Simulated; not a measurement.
# Ag2LiSi2, r2SCAN with spin-orbit coupling: a self-consistent calculation at fixed positions

Program: an electronic-structure code (development build), plane waves with its own PAW datasets. The cell is a known structure type with other elements put in, at an estimated volume. It was generated, and needn't be a real material.

## Input

Lengths are in Å, energies in eV and positions fractional. Keys for the starting density, mixing and convergence are left out.

```yaml
crystal:
  lattice:
    - [0.0, 3.862981, 0.0]
    - [3.862981, 0.0, 0.0]
    - [1.93149, 1.93149, -5.159905]
  atoms:
    - { symbol: Ag, position: [0.75, 0.25, 0.5] }
    - { symbol: Ag, position: [0.25, 0.75, 0.5] }
    - { symbol: Li, position: [0.0, 0.0, 0.0] }
    - { symbol: Si, position: [0.378, 0.378, 0.244] }
    - { symbol: Si, position: [0.622, 0.622, 0.756] }
kpoints:
  mp_grid: { grid: [5, 5, 4], shift: [0.5, 0.5, 0.5] }
magnetization:
  noncollinear: true
  spin_orbit: true
scf:
  occupations: { method: fermi_dirac }
hamiltonian:
  pseudopotentials: { kind: paw_fr }
  xc: r2scan
basis:
  ecutwfc: 500
```

## Result

- Free energy: -16673.2791 eV per cell, -3334.6558 eV per atom (its zero depends on the PAW datasets)
- Energy extrapolated to zero smearing: -16673.2566 eV per cell
- Valence electrons: 49
- k-points at the start of the run: 30
- Spin: spinor wavefunctions, with every site's spin moment under 0.01 μB

Electrons near each atom are the smooth valence density's integral over a sphere (radii in Å: Ag 1.40, Li 1.40, Si 1.40). The spheres may overlap, only waves up to 11 Å⁻¹ are summed, and the values aren't ionic charges.

| Atom | Electrons |
|---|---|
| Ag 1 | 18.75 |
| Ag 2 | 18.75 |
| Li 3 | 2.52 |
| Si 4 | 3.84 |
| Si 5 | 3.84 |

Long-wave Fourier components of the smooth valence density, as its integral over the cell times exp(-iG·r), in electrons:

| h k l | d, Å | Re | Im |
|---|---|---|---|
| 0 0 1 | 5.160 | -30.0 | 0.00 |
| 0 1 1 | 3.618 | -0.40 | 0.00 |
| 1 0 0 | 3.618 | -0.40 | 0.00 |
| 1 0 1 | 3.618 | -0.40 | 0.00 |
| 0 1 0 | 3.618 | -0.40 | 0.00 |
| 1 1 1 | 2.732 | -20.1 | 0.00 |
| 1 -1 0 | 2.732 | -20.1 | 0.00 |
| 0 0 2 | 2.580 | 22.6 | 0.00 |
| 0 1 2 | 2.569 | 2.46 | 0.00 |
| 0 1 -1 | 2.569 | 2.46 | 0.00 |
| 1 0 2 | 2.569 | 2.46 | 0.00 |
| 1 0 -1 | 2.569 | 2.46 | 0.00 |
| 1 1 0 | 2.414 | 22.4 | 0.00 |
| 1 -1 1 | 2.414 | 22.4 | 0.00 |

This state isn't known to be the ground state.
